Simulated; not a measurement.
# Pb4Mg4Ba2, a composed functional: a self-consistent calculation at fixed positions

Program: an electronic-structure code (development build), plane waves with its own PAW datasets. The cell is a crystal's, with a point defect. It was generated, and needn't be a real material.

## Input

Lengths are in Å, energies in eV and positions fractional. Keys for the starting density, mixing and convergence are left out.

```yaml
crystal:
  lattice:
    - [5.063268, -0.015331, 0.000178]
    - [-0.015331, 5.00654, -0.010311]
    - [0.000432, -0.024974, 12.268129]
  atoms:
    - { symbol: Pb, position: [0.971593, 0.497642, 0.8561] }
    - { symbol: Pb, position: [0.496564, 0.031286, 0.141608] }
    - { symbol: Mg, position: [0.040495, 0.981484, 0.014501] }
    - { symbol: Mg, position: [0.504291, 0.553895, 0.990562] }
    - { symbol: Pb, position: [0.971862, 0.524185, 0.614172] }
    - { symbol: Mg, position: [0.485653, 0.050472, 0.376253] }
    - { symbol: Ba, position: [0.986835, 0.466194, 0.226104] }
    - { symbol: Ba, position: [0.490112, 0.976108, 0.738837] }
    - { symbol: Mg, position: [0.012148, 0.982201, 0.475509] }
    - { symbol: Pb, position: [0.516375, 0.435989, 0.506539] }
kpoints:
  mp_grid: { grid: [4, 4, 2], shift: [0.0, 0.5, 0.5] }
magnetization:
  spin_polarized: false
scf:
  occupations: { method: methfessel_paxton, width: 0.0797 }
  lower_state_search: "off"
hamiltonian:
  pseudopotentials: { kind: paw }
  xc:
    exchange: { pbe: { weight: 1.0, kappa: 0.531, mu: 0.2587 } }
    correlation: { pbe: { weight: 1.0, beta: 0.0663 } }
basis:
  ecutwfc: 420
```

## Result

- Free energy: -67466.8092 eV per cell, -6746.6809 eV per atom (its zero depends on the PAW datasets)
- Energy extrapolated to zero smearing: -67466.8089 eV per cell
- Valence electrons: 116
- k-points at the start of the run: 16
- Spin: not polarised

Electrons near each atom are the smooth valence density's integral over a sphere (radii in Å: Pb 1.40, Mg 1.40, Ba 1.40). The spheres may overlap, only waves up to 11 Å⁻¹ are summed, and the values aren't ionic charges.

| Atom | Electrons |
|---|---|
| Pb 1 | 12.14 |
| Pb 2 | 12.20 |
| Mg 3 | 8.87 |
| Mg 4 | 8.85 |
| Pb 5 | 12.21 |
| Mg 6 | 9.09 |
| Ba 7 | 7.36 |
| Ba 8 | 7.35 |
| Mg 9 | 8.93 |
| Pb 10 | 12.23 |

Long-wave Fourier components of the smooth valence density, as its integral over the cell times exp(-iG·r), in electrons:

| h k l | d, Å | Re | Im |
|---|---|---|---|
| 0 0 1 | 12.268 | -3.15 | 0.94 |
| 0 0 2 | 6.134 | 20.1 | -4.84 |
| 1 0 0 | 5.063 | -0.53 | 1.55 |
| 0 1 0 | 5.006 | -3.86 | -3.23 |
| 1 0 1 | 4.680 | -1.70 | 12.2 |
| 1 0 -1 | 4.680 | 4.07 | -16.3 |
| 0 1 -1 | 4.642 | 8.98 | 25.9 |
| 0 1 1 | 4.629 | -3.61 | -14.0 |
| 0 0 3 | 4.089 | -9.28 | -1.59 |
| 1 0 2 | 3.905 | -0.71 | -0.18 |
| 1 0 -2 | 3.905 | -1.63 | -3.00 |
| 0 1 -2 | 3.886 | -3.23 | 1.53 |
| 0 1 2 | 3.871 | -0.66 | 1.45 |
| 1 -1 0 | 3.571 | -11.9 | -14.4 |

This state isn't known to be the ground state.
